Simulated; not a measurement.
# Cl2Ag5S4PTl, r2SCAN: a self-consistent calculation at fixed positions

Program: an electronic-structure code (development build), plane waves with its own PAW datasets. The cell is a crystal's, with a point defect. It was generated, and needn't be a real material.

## Input

Lengths are in Å, energies in eV and positions fractional. Keys for the starting density, mixing and convergence are left out.

```yaml
crystal:
  lattice:
    - [-7.354821, 0.072244, 0.032947]
    - [-0.027828, -0.089071, 6.323633]
    - [-0.068241, 5.706737, 3.082516]
  atoms:
    - { symbol: Cl, position: [0.500713, 0.294371, 0.659692] }
    - { symbol: Cl, position: [0.496682, 0.946721, 0.363501] }
    - { symbol: Ag, position: [0.790287, 0.693703, 0.378288] }
    - { symbol: Ag, position: [0.197868, 0.062254, 0.593122] }
    - { symbol: Ag, position: [0.237358, 0.670058, 0.372519] }
    - { symbol: Ag, position: [0.79366, 0.058339, 0.626776] }
    - { symbol: S, position: [0.030748, 0.140084, 0.294801] }
    - { symbol: S, position: [0.981278, 0.411927, 0.693133] }
    - { symbol: Ag, position: [0.501836, 0.408966, 0.009209] }
    - { symbol: S, position: [0.780788, 0.646648, 0.009513] }
    - { symbol: S, position: [0.227398, 0.650115, 0.972381] }
    - { symbol: P, position: [0.990472, 0.441793, 0.024943] }
    - { symbol: Tl, position: [0.055406, 0.908863, 0.996753] }
kpoints:
  mp_grid: { grid: [3, 3, 3], shift: [0.0, 0.5, 0.5] }
magnetization:
  spin_polarized: false
scf:
  occupations: { method: fermi_dirac, width: 0.023 }
  lower_state_search: "off"
hamiltonian:
  pseudopotentials: { kind: paw }
  xc: r2scan
total_charge: 2
basis:
  ecutwfc: 500
```

## Result

- Free energy: -56045.5923 eV per cell, -4311.1994 eV per atom (its zero depends on the PAW datasets)
- Energy extrapolated to zero smearing: -56045.5879 eV per cell
- Valence electrons: 149
- k-points at the start of the run: 14
- Spin: not polarised

Electrons near each atom are the smooth valence density's integral over a sphere (radii in Å: Cl 1.28, Ag 1.40, S 1.32, P 1.39, Tl 1.40). The spheres may overlap, only waves up to 11 Å⁻¹ are summed, and the values aren't ionic charges.

| Atom | Electrons |
|---|---|
| Cl 1 | 6.13 |
| Cl 2 | 6.16 |
| Ag 3 | 17.93 |
| Ag 4 | 18.18 |
| Ag 5 | 17.92 |
| Ag 6 | 17.88 |
| S 7 | 5.77 |
| S 8 | 5.27 |
| Ag 9 | 17.87 |
| S 10 | 5.58 |
| S 11 | 5.76 |
| P 12 | 5.54 |
| Tl 13 | 11.72 |

Long-wave Fourier components of the smooth valence density, as its integral over the cell times exp(-iG·r), in electrons:

| h k l | d, Å | Re | Im |
|---|---|---|---|
| 1 0 0 | 7.354 | 12.8 | -4.16 |
| 0 0 1 | 5.749 | -19.1 | -2.76 |
| 0 1 0 | 5.606 | 5.90 | 11.0 |
| 0 1 1 | 5.475 | 2.78 | 12.8 |
| 1 0 1 | 4.572 | -13.1 | 1.31 |
| 1 0 -1 | 4.487 | -5.97 | -3.37 |
| 1 -1 0 | 4.461 | 18.3 | -14.1 |
| 1 1 0 | 4.456 | 20.1 | 11.2 |
| 1 1 1 | 4.428 | 16.0 | 17.9 |
| 1 -1 -1 | 4.356 | 11.6 | -18.4 |
| 2 0 0 | 3.677 | -18.0 | -1.94 |
| 0 1 -1 | 3.319 | -49.2 | -23.0 |
| 0 1 2 | 3.237 | -44.8 | -22.3 |
| 0 2 1 | 3.161 | -1.14 | 59.4 |

This state isn't known to be the ground state.
